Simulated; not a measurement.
# Mg5Si, r2SCAN: a self-consistent calculation at fixed positions

Program: an electronic-structure code (development build), plane waves with its own PAW datasets. The cell is a known structure type with other elements put in, then strained and with its atoms displaced. It was generated, and needn't be a real material.

## Input

Lengths are in Å, energies in eV and positions fractional. Keys for the starting density, mixing and convergence are left out.

```yaml
crystal:
  lattice:
    - [5.176021, 0.001601, 0.028124]
    - [-2.586624, 4.319144, -0.02173]
    - [0.023083, -0.007267, 4.331542]
  atoms:
    - { symbol: Mg, position: [0.516046, 0.034337, 0.484047] }
    - { symbol: Mg, position: [0.470795, 0.449647, 0.537585] }
    - { symbol: Mg, position: [0.999095, 0.507273, 0.463819] }
    - { symbol: Si, position: [0.989599, 0.016526, 0.982234] }
    - { symbol: Mg, position: [0.374225, 0.691379, 0.965765] }
    - { symbol: Mg, position: [0.675697, 0.302792, 0.97752] }
kpoints:
  mp_grid: { grid: [4, 4, 4], shift: [0.0, 0.0, 0.0] }
magnetization:
  spin_polarized: false
scf:
  occupations: { method: fermi_dirac }
  lower_state_search: "off"
hamiltonian:
  pseudopotentials: { kind: paw }
  xc: r2scan
basis:
  ecutwfc: 500
```

## Result

- Free energy: -10264.3762 eV per cell, -1710.7294 eV per atom (its zero depends on the PAW datasets)
- Energy extrapolated to zero smearing: -10264.3289 eV per cell
- Valence electrons: 54
- k-points at the start of the run: 36
- Spin: not polarised

Electrons near each atom are the smooth valence density's integral over a sphere (radii in Å: Mg 1.40, Si 1.40). The spheres may overlap, only waves up to 11 Å⁻¹ are summed, and the values aren't ionic charges.

| Atom | Electrons |
|---|---|
| Mg 1 | 9.57 |
| Mg 2 | 9.44 |
| Mg 3 | 9.38 |
| Si 4 | 3.05 |
| Mg 5 | 9.36 |
| Mg 6 | 9.49 |

Long-wave Fourier components of the smooth valence density, as its integral over the cell times exp(-iG·r), in electrons:

| h k l | d, Å | Re | Im |
|---|---|---|---|
| 1 0 0 | 4.441 | -15.4 | 1.07 |
| 1 -1 0 | 4.439 | -15.3 | -0.48 |
| 0 0 1 | 4.331 | -5.85 | 2.42 |
| 0 1 0 | 4.320 | -11.4 | -4.31 |
| 1 -1 1 | 3.117 | -0.12 | 6.45 |
| 1 0 1 | 3.112 | 0.61 | -2.04 |
| 1 0 -1 | 3.089 | -0.55 | 5.94 |
| 1 -1 -1 | 3.083 | 1.14 | 0.84 |
| 0 1 -1 | 3.064 | 3.00 | 4.52 |
| 0 1 1 | 3.053 | 2.95 | 1.64 |
| 2 -1 0 | 2.588 | 6.68 | -4.77 |
| 1 1 0 | 2.517 | 6.13 | 3.66 |
| 1 -2 0 | 2.516 | 7.51 | -0.95 |
| 2 -1 1 | 2.232 | 17.9 | -1.92 |

This state isn't known to be the ground state.
